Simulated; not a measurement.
# K3GaF6, PBE: a self-consistent calculation at fixed positions

Program: an electronic-structure code (development build), plane waves with its own PAW datasets. The cell is strained, with displaced atoms. It was generated, and needn't be a real material.

## Input

Lengths are in Å, energies in eV and positions fractional. Keys for the starting density, mixing and convergence are left out.

```yaml
crystal:
  lattice:
    - [-0.002786, 4.383006, 4.381521]
    - [4.37441, 0.002291, 4.376444]
    - [4.375696, 4.379216, 0.001005]
  atoms:
    - { symbol: K, position: [0.24699, 0.248397, 0.25025] }
    - { symbol: K, position: [0.758479, 0.746635, 0.749842] }
    - { symbol: K, position: [0.990945, 0.013268, 0.996102] }
    - { symbol: Ga, position: [0.505405, 0.48739, 0.503298] }
    - { symbol: F, position: [0.712056, 0.283663, 0.295179] }
    - { symbol: F, position: [0.29912, 0.70601, 0.288912] }
    - { symbol: F, position: [0.266974, 0.720301, 0.708526] }
    - { symbol: F, position: [0.719393, 0.297582, 0.715541] }
    - { symbol: F, position: [0.297658, 0.288511, 0.708701] }
    - { symbol: F, position: [0.717699, 0.715704, 0.282028] }
kpoints:
  mp_grid: { grid: [4, 4, 4], shift: [0.5, 0.5, 0.5] }
magnetization:
  spin_polarized: false
scf:
  occupations: { method: fermi_dirac }
  lower_state_search: "off"
hamiltonian:
  pseudopotentials: { kind: paw }
  xc: pbe
basis:
  ecutwfc: 420
```

## Result

- Free energy: -13257.3357 eV per cell, -1325.7336 eV per atom (its zero depends on the PAW datasets)
- Energy extrapolated to zero smearing: -13257.3357 eV per cell
- Valence electrons: 82
- k-points at the start of the run: 32
- Spin: not polarised

Electrons near each atom are the smooth valence density's integral over a sphere (radii in Å: K 1.40, Ga 1.40, F 0.96). The spheres may overlap, only waves up to 11 Å⁻¹ are summed, and the values aren't ionic charges.

| Atom | Electrons |
|---|---|
| K 1 | 7.81 |
| K 2 | 7.81 |
| K 3 | 7.93 |
| Ga 4 | 13.87 |
| F 5 | 6.76 |
| F 6 | 6.74 |
| F 7 | 6.72 |
| F 8 | 6.74 |
| F 9 | 6.77 |
| F 10 | 6.72 |

Long-wave Fourier components of the smooth valence density, as its integral over the cell times exp(-iG·r), in electrons:

| h k l | d, Å | Re | Im |
|---|---|---|---|
| 1 0 0 | 5.060 | -12.1 | 0.94 |
| 1 1 1 | 5.056 | -13.9 | -0.09 |
| 0 0 1 | 5.054 | -13.4 | 0.38 |
| 0 1 0 | 5.052 | -13.2 | -1.26 |
| 1 0 1 | 4.380 | 18.1 | 1.46 |
| 1 1 0 | 4.378 | 18.1 | 0.80 |
| 0 1 1 | 4.376 | 18.1 | 0.17 |
| 2 1 1 | 3.099 | 15.8 | 3.45 |
| 1 0 -1 | 3.097 | 15.8 | -0.64 |
| 1 -1 0 | 3.096 | 15.7 | -1.40 |
| 1 1 2 | 3.095 | 16.2 | 0.81 |
| 0 1 -1 | 3.094 | 15.9 | 0.90 |
| 1 2 1 | 3.094 | 15.9 | -0.27 |
| 2 0 1 | 2.642 | -1.22 | 0.58 |

This state isn't known to be the ground state.
